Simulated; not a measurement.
# NdP2Ni2, PBE: a self-consistent calculation at fixed positions

Program: an electronic-structure code (development build), plane waves with its own PAW datasets. The cell is disordered. It was generated, and needn't be a real material.

## Input

Lengths are in Å, energies in eV and positions fractional. Keys for the starting density, mixing and convergence are left out.

```yaml
crystal:
  lattice:
    - [4.573223, -0.207346, -0.1921]
    - [0.19258, 4.264523, -0.124406]
    - [-0.369987, -1.115035, 3.957864]
  atoms:
    - { symbol: Nd, position: [0.338568, 0.173034, 0.807242] }
    - { symbol: P, position: [0.694796, 0.699414, 0.889727] }
    - { symbol: P, position: [0.550964, 0.668816, 0.353612] }
    - { symbol: Ni, position: [0.057633, 0.649234, 0.278174] }
    - { symbol: Ni, position: [0.807672, 0.26615, 0.46396] }
kpoints:
  mp_grid: { grid: [4, 5, 5], shift: [0.5, 0.0, 0.0] }
magnetization:
  spin_polarized: false
scf:
  occupations: { method: fermi_dirac }
  lower_state_search: "off"
hamiltonian:
  pseudopotentials: { kind: paw }
  xc: pbe
basis:
  ecutwfc: 420
```

## Result

- Free energy: -20521.6904 eV per cell, -4104.3381 eV per atom (its zero depends on the PAW datasets)
- Energy extrapolated to zero smearing: -20521.4417 eV per cell
- Valence electrons: 60
- k-points at the start of the run: 50
- Spin: not polarised

Electrons near each atom are the smooth valence density's integral over a sphere (radii in Å: Nd 1.40, P 1.39, Ni 1.38). The spheres may overlap, only waves up to 11 Å⁻¹ are summed, and the values aren't ionic charges.

| Atom | Electrons |
|---|---|
| Nd 1 | 11.84 |
| P 2 | 5.29 |
| P 3 | 5.44 |
| Ni 4 | 18.00 |
| Ni 5 | 17.95 |

Long-wave Fourier components of the smooth valence density, as its integral over the cell times exp(-iG·r), in electrons:

| h k l | d, Å | Re | Im |
|---|---|---|---|
| 1 0 0 | 4.547 | 11.0 | 4.93 |
| 0 1 0 | 4.069 | -8.78 | -5.62 |
| 0 0 1 | 3.906 | -13.9 | -10.6 |
| 0 1 -1 | 3.376 | -10.4 | -2.42 |
| 1 0 -1 | 3.161 | -10.7 | 3.57 |
| 1 -1 0 | 3.088 | -18.3 | -8.49 |
| 1 1 0 | 2.979 | 1.03 | 4.72 |
| 1 1 -1 | 2.815 | -24.2 | 9.74 |
| 1 0 1 | 2.798 | -5.08 | -27.4 |
| 1 -1 1 | 2.617 | 14.2 | 11.7 |
| 0 1 1 | 2.468 | 14.4 | 18.6 |
| 2 0 0 | 2.274 | -1.69 | 2.77 |
| 1 -1 -1 | 2.266 | 15.5 | -17.2 |
| 1 1 1 | 2.084 | -1.58 | 0.22 |

This state isn't known to be the ground state.
